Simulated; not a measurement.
# Bi4La2Au2, HSE06: a self-consistent calculation at fixed positions

Program: an electronic-structure code (development build), plane waves with its own PAW datasets. The cell is strained, with displaced atoms. It was generated, and needn't be a real material.

## Input

Lengths are in Å, energies in eV and positions fractional. Keys for the starting density, mixing and convergence are left out.

```yaml
crystal:
  lattice:
    - [4.827008, -0.103503, 0.017207]
    - [-0.103503, 4.342751, -0.133187]
    - [0.036982, -0.286254, 9.982859]
  atoms:
    - { symbol: Bi, position: [0.247492, 0.24351, 0.812363] }
    - { symbol: Bi, position: [0.751042, 0.735797, 0.18468] }
    - { symbol: La, position: [0.73761, 0.760532, 0.760737] }
    - { symbol: La, position: [0.239349, 0.259786, 0.222883] }
    - { symbol: Bi, position: [0.742268, 0.23672, 0.495062] }
    - { symbol: Bi, position: [0.233802, 0.744884, 0.499929] }
    - { symbol: Au, position: [0.737606, 0.244493, 0.997622] }
    - { symbol: Au, position: [0.247908, 0.74015, 0.996454] }
kpoints:
  mp_grid: { grid: [3, 3, 1], shift: [0, 0, 0] }
magnetization:
  spin_polarized: false
scf:
  occupations: { method: fermi_dirac }
hamiltonian:
  pseudopotentials: { kind: paw }
  xc: hse06
basis:
  ecutwfc: 420
```

## Result

The hybrid ran on the mesh above. Its free energy and density were then corrected to a 4×4×2 mesh, by adding the change that a PBE run showed between the two meshes.

- Free energy: -88420.0532 eV per cell, -11052.5066 eV per atom (its zero depends on the PAW datasets)
- Valence electrons: 120
- k-points at the start of the run: 5
- Spin: not polarised

Electrons near each atom are the smooth valence density's integral over a sphere (radii in Å: Bi 1.40, La 1.40, Au 1.40). The spheres may overlap, only waves up to 11 Å⁻¹ are summed, and the values aren't ionic charges.

| Atom | Electrons |
|---|---|
| Bi 1 | 13.00 |
| Bi 2 | 12.99 |
| La 3 | 8.20 |
| La 4 | 8.21 |
| Bi 5 | 12.88 |
| Bi 6 | 12.88 |
| Au 7 | 17.95 |
| Au 8 | 17.95 |

Long-wave Fourier components of the smooth valence density, as its integral over the cell times exp(-iG·r), in electrons:

| h k l | d, Å | Re | Im |
|---|---|---|---|
| 0 0 1 | 9.969 | 21.5 | 0.46 |
| 0 0 2 | 4.985 | 24.6 | 0.14 |
| 1 0 0 | 4.823 | -0.23 | -0.01 |
| 1 0 1 | 4.351 | 6.12 | -1.40 |
| 0 1 0 | 4.334 | -0.35 | -0.02 |
| 1 0 -1 | 4.333 | -8.93 | 0.28 |
| 0 1 -1 | 4.063 | -7.83 | -2.48 |
| 0 1 1 | 3.892 | 5.61 | 1.41 |
| 1 0 2 | 3.475 | 9.98 | -0.16 |
| 1 0 -2 | 3.457 | -10.8 | 0.16 |
| 0 1 -2 | 3.371 | -10.5 | -0.95 |
| 0 0 3 | 3.323 | -11.5 | -0.37 |
| 1 -1 0 | 3.298 | -16.3 | -0.02 |
| 0 1 2 | 3.179 | 10.6 | 1.00 |

This state isn't known to be the ground state.
